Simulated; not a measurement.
# MgZr, PBE: a self-consistent calculation at fixed positions

Program: an electronic-structure code (development build), plane waves with its own PAW datasets. The cell is a known structure type with other elements put in, then strained and with its atoms displaced. It was generated, and needn't be a real material.

## Input

Lengths are in Å, energies in eV and positions fractional. Keys for the starting density, mixing and convergence are left out.

```yaml
crystal:
  lattice:
    - [3.348459, -0.006446, -0.048493]
    - [-0.006446, 3.380456, -0.005753]
    - [-0.048493, -0.005753, 3.33607]
  atoms:
    - { symbol: Mg, position: [0.00017, 0.968053, 0.998734] }
    - { symbol: Zr, position: [0.475269, 0.502178, 0.476842] }
kpoints:
  mp_grid: { grid: [5, 5, 5], shift: [0.5, 0.0, 0.0] }
magnetization:
  spin_polarized: false
scf:
  occupations: { method: fermi_dirac }
  lower_state_search: "off"
hamiltonian:
  pseudopotentials: { kind: paw }
  xc: pbe
basis:
  ecutwfc: 420
```

## Result

- Free energy: -6107.1375 eV per cell, -3053.5688 eV per atom (its zero depends on the PAW datasets)
- Energy extrapolated to zero smearing: -6107.1185 eV per cell
- Valence electrons: 22
- k-points at the start of the run: 63
- Spin: not polarised

Electrons near each atom are the smooth valence density's integral over a sphere (radii in Å: Mg 1.40, Zr 1.40). The spheres may overlap, only waves up to 11 Å⁻¹ are summed, and the values aren't ionic charges.

| Atom | Electrons |
|---|---|
| Mg 1 | 9.37 |
| Zr 2 | 10.12 |

Long-wave Fourier components of the smooth valence density, as its integral over the cell times exp(-iG·r), in electrons:

| h k l | d, Å | Re | Im |
|---|---|---|---|
| 0 1 0 | 3.380 | 0.64 | 1.61 |
| 1 0 0 | 3.347 | 0.91 | -1.05 |
| 0 0 1 | 3.335 | 0.92 | -0.91 |
| 1 0 -1 | 2.398 | 10.7 | -0.02 |
| 1 -1 0 | 2.383 | 10.4 | -0.56 |
| 0 1 -1 | 2.378 | 10.4 | 0.54 |
| 1 1 0 | 2.374 | 10.4 | 1.86 |
| 0 1 1 | 2.370 | 10.4 | 1.87 |
| 1 0 1 | 2.329 | 10.2 | 1.26 |
| 1 -1 -1 | 1.956 | 2.48 | -1.23 |
| 1 1 -1 | 1.955 | 2.50 | 1.07 |
| 1 -1 1 | 1.923 | 2.68 | -1.95 |
| 1 1 1 | 1.913 | 2.66 | 0.33 |
| 0 2 0 | 1.690 | 6.98 | 1.93 |

This state isn't known to be the ground state.
